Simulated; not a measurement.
# Sr2Ag2As2, a composed functional: a self-consistent calculation at fixed positions

Program: an electronic-structure code (development build), plane waves with its own PAW datasets. The cell is disordered. It was generated, and needn't be a real material.

## Input

Lengths are in Å, energies in eV and positions fractional. Keys for the starting density, mixing and convergence are left out.

```yaml
crystal:
  lattice:
    - [6.252591, -0.063906, -0.185979]
    - [-0.053029, 5.433613, 2.710971]
    - [-0.231094, -0.495962, 4.632979]
  atoms:
    - { symbol: Sr, position: [0.138041, 0.261534, 0.157854] }
    - { symbol: Sr, position: [0.654265, 0.258173, 0.532888] }
    - { symbol: Ag, position: [0.024858, 0.708441, 0.342348] }
    - { symbol: Ag, position: [0.58223, 0.871609, 0.199914] }
    - { symbol: As, position: [0.351602, 0.821232, 0.698728] }
    - { symbol: As, position: [0.736682, 0.597483, 0.887522] }
kpoints:
  mp_grid: { grid: [3, 3, 4], shift: [0.5, 0.5, 0.5] }
magnetization:
  spin_polarized: false
scf:
  occupations: { method: fermi_dirac }
  lower_state_search: "off"
hamiltonian:
  pseudopotentials: { kind: paw }
  xc: { exchange: pbe, correlation: lda }
basis:
  ecutwfc: 420
```

## Result

- Free energy: -32249.6633 eV per cell, -5374.9439 eV per atom (its zero depends on the PAW datasets)
- Energy extrapolated to zero smearing: -32249.6114 eV per cell
- Valence electrons: 88
- k-points at the start of the run: 18
- Spin: not polarised

Electrons near each atom are the smooth valence density's integral over a sphere (radii in Å: Sr 1.40, Ag 1.40, As 1.40). The spheres may overlap, only waves up to 11 Å⁻¹ are summed, and the values aren't ionic charges.

| Atom | Electrons |
|---|---|
| Sr 1 | 8.04 |
| Sr 2 | 8.10 |
| Ag 3 | 18.02 |
| Ag 4 | 18.08 |
| As 5 | 13.98 |
| As 6 | 14.02 |

Long-wave Fourier components of the smooth valence density, as the integral over the cell of the density times exp(-iG·r), in electrons:

| h k l | d, Å | Re | Im |
|---|---|---|---|
| 1 0 0 | 6.237 | -6.53 | 8.97 |
| 0 1 0 | 5.691 | 1.24 | 32.8 |
| 0 0 1 | 4.361 | -1.02 | -12.2 |
| 0 1 1 | 4.247 | 0.29 | -8.09 |
| 1 -1 0 | 4.213 | -14.8 | -5.78 |
| 1 1 0 | 4.195 | -16.4 | -10.6 |
| 1 0 -1 | 3.701 | -6.71 | 18.8 |
| 1 -1 -1 | 3.636 | 7.79 | 11.5 |
| 1 0 1 | 3.460 | -3.30 | -2.38 |
| 1 1 1 | 3.397 | 4.08 | 2.26 |
| 2 0 0 | 3.118 | 3.15 | -16.3 |
| 0 1 -1 | 2.995 | -6.79 | 6.25 |
| 0 2 1 | 2.886 | 17.8 | 6.17 |
| 0 2 0 | 2.846 | -22.1 | 5.57 |

This state isn't known to be the ground state.
